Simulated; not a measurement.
# AsSn, r2SCAN: a self-consistent calculation at fixed positions

Program: an electronic-structure code (development build), plane waves with its own PAW datasets. The cell is a known structure type with other elements put in, then strained and with its atoms displaced. It was generated, and needn't be a real material.

## Input

Lengths are in Å, energies in eV and positions fractional. Keys for the starting density, mixing and convergence are left out.

```yaml
crystal:
  lattice:
    - [-0.004911, 3.996602, 0.00037]
    - [3.999005, -0.004911, 0.001991]
    - [1.995484, 1.995555, -3.13471]
  atoms:
    - { symbol: As, position: [0.407142, 0.422726, 0.126139] }
    - { symbol: Sn, position: [0.98128, 0.034154, 0.995668] }
kpoints:
  mp_grid: { grid: [5, 5, 6], shift: [0.0, 0.0, 0.5] }
magnetization:
  spin_polarized: false
scf:
  occupations: { method: fermi_dirac }
  lower_state_search: "off"
hamiltonian:
  pseudopotentials: { kind: paw }
  xc: r2scan
basis:
  ecutwfc: 500
```

## Result

- Free energy: -10903.2726 eV per cell, -5451.6363 eV per atom (its zero depends on the PAW datasets)
- Energy extrapolated to zero smearing: -10903.2617 eV per cell
- Valence electrons: 29
- k-points at the start of the run: 75
- Spin: not polarised

Electrons near each atom are the smooth valence density's integral over a sphere (radii in Å: As 1.40, Sn 1.40). The spheres may overlap, only waves up to 11 Å⁻¹ are summed, and the values aren't ionic charges.

| Atom | Electrons |
|---|---|
| As 1 | 14.06 |
| Sn 2 | 12.16 |

Long-wave Fourier components of the smooth valence density, as its integral over the cell times exp(-iG·r), in electrons:

| h k l | d, Å | Re | Im |
|---|---|---|---|
| 0 1 0 | 3.373 | -0.85 | -6.93 |
| 1 0 0 | 3.371 | -0.19 | -4.91 |
| 0 1 1 | 3.370 | -1.57 | 1.62 |
| 1 0 1 | 3.370 | -1.78 | 3.53 |
| 0 0 1 | 3.136 | 15.7 | -7.18 |
| 1 -1 0 | 2.830 | 16.9 | 3.45 |
| 1 1 1 | 2.823 | 17.0 | 2.11 |
| 1 -1 1 | 2.102 | 11.0 | -2.81 |
| 1 -1 -1 | 2.100 | 10.0 | 7.48 |
| 1 1 0 | 2.099 | 9.14 | 6.00 |
| 1 1 2 | 2.097 | 12.0 | -3.91 |
| 0 2 1 | 2.000 | 11.8 | -0.80 |
| 2 0 1 | 1.998 | 11.6 | 3.94 |
| 0 1 -1 | 1.853 | 2.68 | -7.38 |

This state isn't known to be the ground state.
